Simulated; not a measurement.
# IrCs2Cl6, r2SCAN +U with spin-orbit coupling: a self-consistent calculation at fixed positions

Program: an electronic-structure code (development build), plane waves with its own PAW datasets. The cell is a known structure type with other elements put in, at an estimated volume. It was generated, and needn't be a real material.

## Input

Lengths are in Å, energies in eV and positions fractional. Keys for the starting density, mixing and convergence are left out.

```yaml
crystal:
  lattice:
    - [0.0, 5.345352, 5.345352]
    - [5.345352, 0.0, 5.345352]
    - [5.345352, 5.345352, 0.0]
  atoms:
    - { symbol: Ir, position: [0.0, 0.0, 0.0] }
    - { symbol: Cs, position: [0.25, 0.25, 0.25] }
    - { symbol: Cs, position: [0.75, 0.75, 0.75] }
    - { symbol: Cl, position: [0.778713918, 0.221286082, 0.221286082] }
    - { symbol: Cl, position: [0.221286082, 0.778713918, 0.778713918] }
    - { symbol: Cl, position: [0.221286082, 0.778713918, 0.221286082] }
    - { symbol: Cl, position: [0.778713918, 0.221286082, 0.778713918] }
    - { symbol: Cl, position: [0.221286082, 0.221286082, 0.778713918] }
    - { symbol: Cl, position: [0.778713918, 0.778713918, 0.221286082] }
kpoints:
  mp_grid: { grid: [3, 3, 3], shift: [0.0, 0.0, 0.0] }
magnetization:
  noncollinear: true
  spin_orbit: true
scf:
  occupations: { method: fermi_dirac, width: 0.0763 }
hamiltonian:
  pseudopotentials: { kind: paw_fr }
  xc: r2scan
  hubbard:
    projectors: all-electron-ortho-atomic
    sites: [{ species: Ir, l: d, u_eff: 3.26 }]
basis:
  ecutwfc: 500
```

## Result

- Free energy: -29780.2122 eV per cell, -3308.9125 eV per atom (its zero depends on the PAW datasets)
- Energy extrapolated to zero smearing: -29780.1602 eV per cell
- Valence electrons: 77
- k-points at the start of the run: 4
- Spin: spinor wavefunctions, with every site's spin moment under 0.01 μB

Electrons near each atom are the smooth valence density's integral over a sphere (radii in Å: Ir 1.40, Cs 1.40, Cl 1.28). The spheres may overlap, only waves up to 11 Å⁻¹ are summed, and the values aren't ionic charges.

| Atom | Electrons |
|---|---|
| Ir 1 | 15.90 |
| Cs 2 | 6.67 |
| Cs 3 | 6.67 |
| Cl 4 | 6.22 |
| Cl 5 | 6.22 |
| Cl 6 | 6.22 |
| Cl 7 | 6.22 |
| Cl 8 | 6.22 |
| Cl 9 | 6.22 |

Eigenvalues of the Hubbard occupation matrices (spin and orbital together):

- Ir 1 5d: 0.48 0.48 0.48 0.48 0.74 0.74 0.99 0.99 0.99 0.99

Long-wave Fourier components of the smooth valence density, as its integral over the cell times exp(-iG·r), in electrons:

| h k l | d, Å | Re | Im |
|---|---|---|---|
| 0 0 1 | 6.172 | 21.1 | 0.00 |
| 0 1 0 | 6.172 | 21.1 | 0.00 |
| 1 0 0 | 6.172 | 21.1 | 0.00 |
| 1 1 1 | 6.172 | 21.1 | 0.00 |
| 0 1 1 | 5.345 | 13.9 | 0.00 |
| 1 0 1 | 5.345 | 13.9 | 0.00 |
| 1 1 0 | 5.345 | 13.9 | 0.00 |
| 0 1 -1 | 3.780 | 12.4 | 0.00 |
| 1 0 -1 | 3.780 | 12.4 | 0.00 |
| 1 1 2 | 3.780 | 12.4 | 0.00 |
| 1 2 1 | 3.780 | 12.4 | 0.00 |
| 1 -1 0 | 3.780 | 12.4 | 0.00 |
| 2 1 1 | 3.780 | 12.4 | 0.00 |
| 0 1 2 | 3.223 | 9.19 | 0.00 |

A later search on this cell and these settings reached a lower state, so the state above isn't the ground state.
